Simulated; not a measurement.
# Sc2O3Cu2, PBE: a self-consistent calculation at fixed positions

Program: an electronic-structure code (development build), plane waves with its own PAW datasets. The cell is a crystal's, with a point defect. It was generated, and needn't be a real material.

## Input

Lengths are in Å, energies in eV and positions fractional. Keys for the starting density, mixing and convergence are left out.

```yaml
crystal:
  lattice:
    - [1.673182, 2.8845, 0.01731]
    - [-1.65624, 2.874719, 0.048911]
    - [-0.11099, 0.134284, 11.669562]
  atoms:
    - { symbol: Sc, position: [0.002875, 0.979344, 0.000648] }
    - { symbol: Sc, position: [0.003811, 0.97432, 0.502784] }
    - { symbol: O, position: [0.330978, 0.342646, 0.095544] }
    - { symbol: O, position: [0.637652, 0.661857, 0.598485] }
    - { symbol: O, position: [0.621646, 0.65718, 0.919927] }
    - { symbol: Cu, position: [0.318664, 0.349228, 0.254129] }
    - { symbol: Cu, position: [0.648009, 0.671702, 0.758869] }
kpoints:
  mp_grid: { grid: [6, 6, 2], shift: [0.0, 0.5, 0.0] }
magnetization:
  spin_polarized: true
  magnetic_field: -288.57
scf:
  occupations: { method: fermi_dirac, width: 0.0294 }
hamiltonian:
  pseudopotentials: { kind: paw }
  xc: pbe
basis:
  ecutwfc: 420
```

## Result

- Free energy: -19229.5615 eV per cell, -2747.0802 eV per atom (its zero depends on the PAW datasets)
- Energy extrapolated to zero smearing: -19229.5612 eV per cell
- Valence electrons: 78
- k-points at the start of the run: 36
- Spin: collinear, with every site's spin moment under 0.01 μB

Electrons near each atom are the smooth valence density's integral over a sphere (radii in Å: Sc 1.40, O 0.95, Cu 1.40). The spheres may overlap, only waves up to 11 Å⁻¹ are summed, and the values aren't ionic charges.

| Atom | Electrons |
|---|---|
| Sc 1 | 9.84 |
| Sc 2 | 9.46 |
| O 3 | 5.70 |
| O 4 | 5.67 |
| O 5 | 5.74 |
| Cu 6 | 18.40 |
| Cu 7 | 18.75 |

Long-wave Fourier components of the smooth valence density, as its integral over the cell times exp(-iG·r), in electrons:

| h k l | d, Å | Re | Im |
|---|---|---|---|
| 0 0 1 | 11.666 | 5.79 | 2.98 |
| 0 0 2 | 5.833 | -9.84 | -3.24 |
| 0 0 3 | 3.889 | -0.67 | 5.40 |
| 0 0 4 | 2.916 | 31.9 | -6.99 |
| 1 0 0 | 2.890 | -10.6 | 0.67 |
| 1 1 0 | 2.879 | -5.29 | -3.53 |
| 0 1 0 | 2.874 | -10.3 | 6.38 |
| 1 1 1 | 2.810 | 30.2 | 2.62 |
| 0 1 1 | 2.809 | -32.0 | -1.35 |
| 1 0 -1 | 2.808 | 27.0 | 2.25 |
| 1 0 1 | 2.802 | -31.9 | -6.44 |
| 1 1 -1 | 2.780 | -32.7 | 0.44 |
| 0 1 -1 | 2.773 | 27.2 | -2.48 |
| 0 1 2 | 2.607 | 19.0 | 3.19 |

This state isn't known to be the ground state.
